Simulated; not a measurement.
# S4Tl2Ni2, PBE +U: a self-consistent calculation at fixed positions

Program: an electronic-structure code (development build), plane waves with its own PAW datasets. The cell is a known structure type with other elements put in, then strained and with its atoms displaced. It was generated, and needn't be a real material.

## Input

Lengths are in Å, energies in eV and positions fractional. Keys for the starting density, mixing and convergence are left out.

```yaml
crystal:
  lattice:
    - [0.068628, 5.654426, -0.020166]
    - [5.459251, 0.068628, -0.032206]
    - [2.795966, 2.881581, -5.79802]
  atoms:
    - { symbol: S, position: [0.374932, 0.342838, 0.761423] }
    - { symbol: S, position: [0.635199, 0.121279, 0.266819] }
    - { symbol: S, position: [0.884452, 0.887141, 0.759964] }
    - { symbol: S, position: [0.084812, 0.627636, 0.25856] }
    - { symbol: Tl, position: [0.49546, 0.503879, 0.988639] }
    - { symbol: Tl, position: [0.258799, 0.72935, 0.503381] }
    - { symbol: Ni, position: [0.007383, 0.981059, 0.005567], spin: 2.0 }
    - { symbol: Ni, position: [0.75405, 0.269314, 0.492787], spin: -2.0 }
kpoints:
  mp_grid: { grid: [4, 4, 3], shift: [0.5, 0.0, 0.0] }
magnetization:
  spin_polarized: true
scf:
  occupations: { method: fermi_dirac }
hamiltonian:
  pseudopotentials: { kind: paw }
  xc: pbe
  hubbard:
    projectors: all-electron-ortho-atomic
    sites: [{ species: Ni, l: d, u_eff: 3.94 }]
    double_counting: amf
basis:
  ecutwfc: 420
```

## Result

- Free energy: -38178.0637 eV per cell, -4772.2580 eV per atom (its zero depends on the PAW datasets)
- Energy extrapolated to zero smearing: -38178.0489 eV per cell
- Valence electrons: 86
- k-points at the start of the run: 24
- Spin: collinear
- Total spin moment of the cell: about 0.0 μB

Electrons near each atom are the smooth valence density's integral over a sphere (radii in Å: S 1.32, Tl 1.40, Ni 1.38). The spheres may overlap, only waves up to 11 Å⁻¹ are summed, and the values aren't ionic charges. The spin moments are the program's own, from other spheres that don't overlap.

| Atom | Electrons | Spin moment, μB |
|---|---|---|
| S 1 | 5.46 | -0.01 |
| S 2 | 5.35 | 0.01 |
| S 3 | 5.36 | -0.01 |
| S 4 | 5.45 | 0.01 |
| Tl 5 | 11.37 | 0.00 |
| Tl 6 | 11.40 | 0.00 |
| Ni 7 | 17.48 | 0.86 |
| Ni 8 | 17.45 | -0.86 |

Long-wave Fourier components of the smooth valence density, as its integral over the cell times exp(-iG·r), in electrons:

| h k l | d, Å | Re | Im |
|---|---|---|---|
| 0 0 1 | 5.771 | -0.15 | -0.36 |
| 1 0 1 | 5.091 | 8.47 | -9.34 |
| 1 0 0 | 5.063 | 6.97 | 5.97 |
| 0 1 1 | 4.956 | 9.13 | 7.82 |
| 0 1 0 | 4.913 | 3.80 | -4.58 |
| 1 1 1 | 3.976 | 0.04 | 2.67 |
| 1 -1 0 | 3.879 | 0.08 | -3.21 |
| 1 1 2 | 3.294 | 42.2 | -11.4 |
| 1 1 0 | 3.254 | 42.0 | 11.3 |
| 1 -1 -1 | 3.224 | 43.5 | -14.0 |
| 1 -1 1 | 3.214 | 42.9 | 10.1 |
| 1 0 2 | 3.191 | 4.05 | 3.05 |
| 1 0 -1 | 3.171 | 5.25 | -6.19 |
| 0 1 2 | 3.162 | 5.30 | -6.25 |

This state isn't known to be the ground state.
